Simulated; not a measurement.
# Ce3, r2SCAN: a self-consistent calculation at fixed positions

Program: an electronic-structure code (development build), plane waves with its own PAW datasets. The cell is a crystal's, with a point defect. It was generated, and needn't be a real material.

## Input

Lengths are in Å, energies in eV and positions fractional. Keys for the starting density, mixing and convergence are left out.

```yaml
crystal:
  lattice:
    - [-2.607771, 5.294905, 2.597063]
    - [2.579733, -2.546714, 4.96461]
    - [2.599829, 2.628147, 0.030669]
  atoms:
    - { symbol: Ce, position: [0.953623, 0.013177, 0.072414], spin: 1.0 }
    - { symbol: Ce, position: [0.494402, 0.739636, 0.805158], spin: 1.0 }
    - { symbol: Ce, position: [0.480036, 0.215416, 0.23934], spin: 1.0 }
kpoints:
  mp_grid: { grid: [3, 3, 5], shift: [0.5, 0.5, 0.5] }
magnetization:
  spin_polarized: true
scf:
  occupations: { method: cold, width: 0.0121 }
hamiltonian:
  pseudopotentials: { kind: paw }
  xc: r2scan
basis:
  ecutwfc: 500
```

## Result

- Free energy: -19767.1529 eV per cell, -6589.0510 eV per atom (its zero depends on the PAW datasets)
- Energy extrapolated to zero smearing: -19767.1528 eV per cell
- Valence electrons: 36
- k-points at the start of the run: 23
- Spin: collinear
- Total spin moment of the cell: about 4.8 μB

Electrons near each atom are the smooth valence density's integral over a sphere (radii in Å: Ce 1.40). The spheres may overlap, only waves up to 11 Å⁻¹ are summed, and the values aren't ionic charges. The spin moments are the program's own, from other spheres that don't overlap.

| Atom | Electrons | Spin moment, μB |
|---|---|---|
| Ce 1 | 9.35 | 1.42 |
| Ce 2 | 9.37 | 1.17 |
| Ce 3 | 9.38 | 1.21 |

Long-wave Fourier components of the smooth valence density, as its integral over the cell times exp(-iG·r), in electrons:

| h k l | d, Å | Re | Im |
|---|---|---|---|
| 0 1 0 | 6.028 | 10.6 | -0.56 |
| 1 0 0 | 6.027 | -9.54 | 1.21 |
| 1 -1 0 | 4.753 | 6.71 | 2.90 |
| 1 1 0 | 3.897 | 4.57 | 1.03 |
| 1 0 1 | 3.552 | 2.74 | -0.77 |
| 0 0 1 | 3.515 | 7.34 | -2.81 |
| 0 1 1 | 3.130 | -4.96 | -2.53 |
| 1 -1 1 | 3.126 | -4.38 | 1.49 |
| 0 2 0 | 3.014 | -3.78 | -3.27 |
| 2 0 0 | 3.013 | 12.9 | 3.90 |
| 1 1 1 | 2.999 | 12.8 | -0.43 |
| 0 1 -1 | 2.951 | 12.5 | 4.00 |
| 1 -2 0 | 2.936 | 12.5 | 0.32 |
| 2 -1 0 | 2.935 | 3.13 | 2.60 |

This state isn't known to be the ground state. An open f shell has many self-consistent states, and a run often ends in a higher one.
